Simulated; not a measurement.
# I2Ag2, r2SCAN: a self-consistent calculation at fixed positions

Program: an electronic-structure code (development build), plane waves with its own PAW datasets. The cell matches entry 1509387 of the Crystallography Open Database, at 1.044 times its volume per atom.

## Input

Lengths are in Å, energies in eV and positions fractional. Keys for the starting density, mixing and convergence are left out.

```yaml
crystal:
  lattice:
    - [4.64661307, 0.0, 0.0]
    - [0.0, 4.64661307, 0.0]
    - [0.0, 0.0, 6.08726603]
  atoms:
    - { symbol: I, position: [0.5, 0.0, 0.3] }
    - { symbol: I, position: [0.0, 0.5, 0.7] }
    - { symbol: Ag, position: [0.0, 0.0, 0.0] }
    - { symbol: Ag, position: [0.5, 0.5, 0.0] }
kpoints:
  mp_grid: { grid: [4, 4, 3], shift: [0.0, 0.0, 0.5] }
magnetization:
  spin_polarized: false
scf:
  occupations: { method: fermi_dirac }
  lower_state_search: "off"
hamiltonian:
  pseudopotentials: { kind: paw }
  xc: r2scan
basis:
  ecutwfc: 500
```

## Result

- Free energy: -30265.0785 eV per cell, -7566.2696 eV per atom (its zero depends on the PAW datasets)
- Energy extrapolated to zero smearing: -30265.0785 eV per cell
- Valence electrons: 72
- k-points at the start of the run: 12
- Spin: not polarised

Electrons near each atom are the smooth valence density's integral over a sphere (radii in Å: I 1.40, Ag 1.40). The spheres may overlap, only waves up to 11 Å⁻¹ are summed, and the values aren't ionic charges.

| Atom | Electrons |
|---|---|
| I 1 | 15.07 |
| I 2 | 15.07 |
| Ag 3 | 17.90 |
| Ag 4 | 17.90 |

Long-wave Fourier components of the smooth valence density, as the integral over the cell of the density times exp(-iG·r), in electrons:

| h k l | d, Å | Re | Im |
|---|---|---|---|
| 0 0 1 | 6.087 | 24.8 | 0.00 |
| 0 1 1 | 3.693 | 0.00 | -22.5 |
| 0 1 -1 | 3.693 | 0.00 | 22.5 |
| 1 0 1 | 3.693 | 0.00 | 22.5 |
| 1 0 -1 | 3.693 | 0.00 | -22.5 |
| 1 1 0 | 3.286 | 5.15 | 0.00 |
| 1 -1 0 | 3.286 | 5.15 | 0.00 |
| 0 0 2 | 3.044 | 8.99 | 0.00 |
| 1 1 1 | 2.891 | 30.7 | 0.00 |
| 1 1 -1 | 2.891 | 30.7 | 0.00 |
| 1 -1 1 | 2.891 | 30.7 | 0.00 |
| 1 -1 -1 | 2.891 | 30.7 | 0.00 |
| 0 1 2 | 2.546 | 0.00 | 10.1 |
| 0 1 -2 | 2.546 | 0.00 | -10.1 |

This state isn't known to be the ground state.
